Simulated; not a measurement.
# NiMn, PBE: a self-consistent calculation at fixed positions

Program: an electronic-structure code (development build), plane waves with its own PAW datasets. The cell is a known structure type with other elements put in, at an estimated volume. It was generated, and needn't be a real material.

## Input

Lengths are in Å, energies in eV and positions fractional. Keys for the starting density, mixing and convergence are left out.

```yaml
crystal:
  lattice:
    - [2.84731439, 0.0, 0.0]
    - [0.0, 2.84731439, 0.0]
    - [0.0, 0.0, 2.84731439]
  atoms:
    - { symbol: Ni, position: [0.0, 0.0, 0.0], spin: 1.2, spin_axis: [0.0, 0.0, 1.0] }
    - { symbol: Mn, position: [0.5, 0.5, 0.5], spin: 2.7, spin_axis: [0.86603, 0.0, -0.5] }
kpoints:
  mp_grid: { grid: [6, 6, 6], shift: [0.5, 0.5, 0.5] }
magnetization:
  noncollinear: true
  spin_orbit: false
scf:
  occupations: { method: fermi_dirac, width: 0.0327 }
hamiltonian:
  pseudopotentials: { kind: paw }
  xc: pbe
basis:
  ecutwfc: 420
```

## Result

The moments were held by a constraint that the input above leaves out: spin_locking {"lock_directions": true}.

- Free energy: -9738.2668 eV per cell, -4869.1334 eV per atom (its zero depends on the PAW datasets)
- Energy extrapolated to zero smearing: -9738.2566 eV per cell
- Valence electrons: 33
- k-points at the start of the run: 10
- Spin: spinor wavefunctions
- Total spin moment of the cell: about (2.9, 0.0, -1.7) μB

Electrons near each atom are the smooth valence density's integral over a sphere (radii in Å: Ni 1.38, Mn 1.40). The spheres may overlap, only waves up to 11 Å⁻¹ are summed, and the values aren't ionic charges. The spin moments are the program's own, under a smooth weight round each atom that overlaps its neighbours', so an atom can show some of a neighbour's spin and they needn't add up to the total.

| Atom | Electrons | Spin moment (x, y, z), μB |
|---|---|---|
| Ni 1 | 17.94 | 0.12, 0.00, -0.07 |
| Mn 2 | 14.73 | 2.68, 0.00, -1.54 |

Long-wave Fourier components of the smooth valence density, as its integral over the cell times exp(-iG·r), in electrons:

| h k l | d, Å | Re | Im |
|---|---|---|---|
| 0 0 1 | 2.847 | 3.23 | 0.00 |
| 0 1 0 | 2.847 | 3.23 | 0.00 |
| 1 0 0 | 2.847 | 3.23 | 0.00 |
| 0 1 1 | 2.013 | 18.0 | 0.00 |
| 0 1 -1 | 2.013 | 18.0 | 0.00 |
| 1 0 1 | 2.013 | 18.0 | 0.00 |
| 1 0 -1 | 2.013 | 18.0 | 0.00 |
| 1 1 0 | 2.013 | 18.0 | 0.00 |
| 1 -1 0 | 2.013 | 18.0 | 0.00 |
| 1 1 1 | 1.644 | 2.68 | 0.00 |
| 1 1 -1 | 1.644 | 2.68 | 0.00 |
| 1 -1 1 | 1.644 | 2.68 | 0.00 |
| 1 -1 -1 | 1.644 | 2.68 | 0.00 |
| 0 0 2 | 1.424 | 12.1 | 0.00 |
